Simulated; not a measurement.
# Ga4LuNi, r2SCAN0: a self-consistent calculation at fixed positions

Program: an electronic-structure code (development build), plane waves with its own PAW datasets. The cell is a known structure type with other elements put in, at an estimated volume. It was generated, and needn't be a real material.

## Input

Lengths are in Å, energies in eV and positions fractional. Keys for the starting density, mixing and convergence are left out.

```yaml
crystal:
  lattice:
    - [4.245767, 0.0, 0.0]
    - [-2.122883, 3.676944, 0.0]
    - [0.0, 0.0, 6.758528]
  atoms:
    - { symbol: Ga, position: [0.6667, 0.3333, 0.22249] }
    - { symbol: Ga, position: [0.6666, 0.3333, 0.77751] }
    - { symbol: Ga, position: [0.3333, 0.6667, 0.30839] }
    - { symbol: Ga, position: [0.3334, 0.6667, 0.69161] }
    - { symbol: Lu, position: [0.0, 0.0, 0.0] }
    - { symbol: Ni, position: [0.0, 0.0, 0.5] }
kpoints:
  mp_grid: { grid: [3, 3, 2], shift: [0, 0, 0] }
magnetization:
  spin_polarized: false
scf:
  occupations: { method: cold, width: 0.0629 }
hamiltonian:
  pseudopotentials: { kind: paw }
  xc: r2scan0
basis:
  ecutwfc: 500
```

## Result

The hybrid ran on the mesh above. Its free energy and density were then corrected to a 5×5×3 mesh, by adding the change that an r2SCAN run showed between the two meshes.

- Free energy: -35739.4094 eV per cell, -5956.5682 eV per atom (its zero depends on the PAW datasets)
- Valence electrons: 95
- k-points at the start of the run: 8
- Spin: not polarised

Electrons near each atom are the smooth valence density's integral over a sphere (radii in Å: Ga 1.40, Lu 1.40, Ni 1.38). The spheres may overlap, only waves up to 11 Å⁻¹ are summed, and the values aren't ionic charges.

| Atom | Electrons |
|---|---|
| Ga 1 | 12.22 |
| Ga 2 | 12.22 |
| Ga 3 | 12.21 |
| Ga 4 | 12.21 |
| Lu 5 | 22.84 |
| Ni 6 | 17.36 |

Long-wave Fourier components of the smooth valence density, as its integral over the cell times exp(-iG·r), in electrons:

| h k l | d, Å | Re | Im |
|---|---|---|---|
| 0 0 1 | 6.758 | 1.39 | 0.00 |
| 0 1 0 | 3.677 | 13.8 | 0.03 |
| 1 0 0 | 3.677 | 13.8 | -0.02 |
| 1 -1 0 | 3.677 | 13.8 | 0.02 |
| 0 0 2 | 3.379 | 0.18 | 0.00 |
| 0 1 1 | 3.230 | 5.40 | -8.72 |
| 0 1 -1 | 3.230 | 5.40 | -8.72 |
| 1 -1 1 | 3.230 | 5.39 | -8.72 |
| 1 -1 -1 | 3.230 | 5.39 | -8.73 |
| 1 0 1 | 3.230 | 5.39 | 8.72 |
| 1 0 -1 | 3.230 | 5.39 | 8.73 |
| 0 1 2 | 2.488 | 41.1 | 2.77 |
| 0 1 -2 | 2.488 | 41.1 | 2.77 |
| 1 0 2 | 2.488 | 41.2 | -2.77 |

This state isn't known to be the ground state.
